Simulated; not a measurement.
# Ir3ScB, PBE: a self-consistent calculation at fixed positions

Program: an electronic-structure code (development build), plane waves with its own PAW datasets. The cell is disordered. It was generated, and needn't be a real material.

## Input

Lengths are in Å, energies in eV and positions fractional. Keys for the starting density, mixing and convergence are left out.

```yaml
crystal:
  lattice:
    - [4.059671, -0.134408, 0.734501]
    - [-0.594048, 3.452978, -0.316752]
    - [-0.058274, -0.143039, 4.670415]
  atoms:
    - { symbol: Ir, position: [0.845331, 0.614895, 0.502689] }
    - { symbol: Ir, position: [0.779768, 0.157345, 0.852081] }
    - { symbol: Ir, position: [0.285906, 0.25049, 0.469489] }
    - { symbol: Sc, position: [0.25969, 0.666386, 0.031076] }
    - { symbol: B, position: [0.827834, 0.071555, 0.270974] }
kpoints:
  mp_grid: { grid: [5, 5, 4], shift: [0.5, 0.0, 0.5] }
magnetization:
  spin_polarized: false
scf:
  occupations: { method: fermi_dirac }
  lower_state_search: "off"
hamiltonian:
  pseudopotentials: { kind: paw }
  xc: pbe
basis:
  ecutwfc: 420
```

## Result

- Free energy: -38096.7308 eV per cell, -7619.3462 eV per atom (its zero depends on the PAW datasets)
- Energy extrapolated to zero smearing: -38096.6806 eV per cell
- Valence electrons: 65
- k-points at the start of the run: 50
- Spin: not polarised

Electrons near each atom are the smooth valence density's integral over a sphere (radii in Å: Ir 1.40, Sc 1.40, B 1.15). The spheres may overlap, only waves up to 11 Å⁻¹ are summed, and the values aren't ionic charges.

| Atom | Electrons |
|---|---|
| Ir 1 | 17.06 |
| Ir 2 | 16.67 |
| Ir 3 | 16.58 |
| Sc 4 | 10.10 |
| B 5 | 3.45 |

Long-wave Fourier components of the smooth valence density, as its integral over the cell times exp(-iG·r), in electrons:

| h k l | d, Å | Re | Im |
|---|---|---|---|
| 0 0 1 | 4.591 | -10.4 | 4.56 |
| 1 0 0 | 3.989 | 7.00 | 4.21 |
| 0 1 0 | 3.424 | -4.33 | -7.70 |
| 1 0 1 | 3.255 | -13.5 | 2.41 |
| 1 -1 0 | 2.898 | -1.41 | -0.17 |
| 0 1 -1 | 2.864 | 2.23 | -0.05 |
| 1 0 -1 | 2.815 | 6.71 | -0.56 |
| 1 -1 1 | 2.675 | -21.4 | 11.5 |
| 0 1 1 | 2.639 | 11.1 | 6.54 |
| 1 1 0 | 2.375 | -2.55 | 5.48 |
| 0 0 2 | 2.295 | 15.3 | 7.71 |
| 1 -1 -1 | 2.275 | -11.7 | 18.6 |
| 1 1 1 | 2.134 | 18.7 | 8.06 |
| 1 0 2 | 2.128 | -3.98 | -6.23 |

This state isn't known to be the ground state.
